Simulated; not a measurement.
# Rh2, r2SCAN: a self-consistent calculation at fixed positions

Program: an electronic-structure code (development build), plane waves with its own PAW datasets. The system is an isolated atom, molecule or cluster in a periodic box.

## Input

Lengths are in Å, energies in eV and positions fractional. Keys for the starting density, mixing and convergence are left out.

```yaml
crystal:
  lattice:
    - [14.187242, 0.0, 0.0]
    - [0.0, 11.427048, 0.0]
    - [0.0, 0.0, 11.632868]
  atoms:
    - { symbol: Rh, position: [0.596764854, 0.487747586, 0.49782021], spin: 3.0 }
    - { symbol: Rh, position: [0.403235146, 0.512252414, 0.50217979], spin: 3.0 }
kpoints:
  mp_grid: { grid: [1, 1, 1], shift: [0.0, 0.0, 0.0] }
magnetization:
  spin_polarized: true
scf:
  occupations: { method: gaussian, width: 0.0115 }
hamiltonian:
  pseudopotentials: { kind: paw }
  xc: r2scan
basis:
  ecutwfc: 500
```

## Result

- Free energy: -12821.3998 eV per cell, -6410.6999 eV per atom (its zero depends on the PAW datasets)
- Energy extrapolated to zero smearing: -12821.3998 eV per cell
- Valence electrons: 34
- k-points at the start of the run: 1 (the crystal's symmetry wasn't imposed)
- Spin: collinear
- Total spin moment of the cell: about 4.0 μB

Electrons near each atom are the smooth valence density's integral over a sphere (radii in Å: Rh 1.40). The spheres may overlap, only waves up to 11 Å⁻¹ are summed, and the values aren't ionic charges. The spin moments are the program's own, from other spheres that don't overlap.

| Atom | Electrons | Spin moment, μB |
|---|---|---|
| Rh 1 | 15.69 | 1.64 |
| Rh 2 | 15.69 | 1.64 |

Long-wave Fourier components of the smooth valence density, as its integral over the cell times exp(-iG·r), in electrons:

| h k l | d, Å | Re | Im |
|---|---|---|---|
| 1 0 0 | 14.187 | -27.3 | 0.00 |
| 0 0 1 | 11.633 | -32.8 | 0.00 |
| 0 1 0 | 11.427 | -32.7 | 0.00 |
| 1 0 1 | 8.995 | 26.6 | 0.00 |
| 1 0 -1 | 8.995 | 26.2 | 0.00 |
| 1 1 0 | 8.899 | 27.6 | 0.00 |
| 1 -1 0 | 8.899 | 24.9 | 0.00 |
| 0 1 1 | 8.152 | 31.5 | 0.00 |
| 0 1 -1 | 8.152 | 31.6 | 0.00 |
| 2 0 0 | 7.094 | 11.0 | 0.00 |
| 1 1 1 | 7.068 | -26.9 | 0.00 |
| 1 1 -1 | 7.068 | -26.5 | 0.00 |
| 1 -1 1 | 7.068 | -24.3 | 0.00 |
| 1 -1 -1 | 7.068 | -23.8 | 0.00 |

This state isn't known to be the ground state.
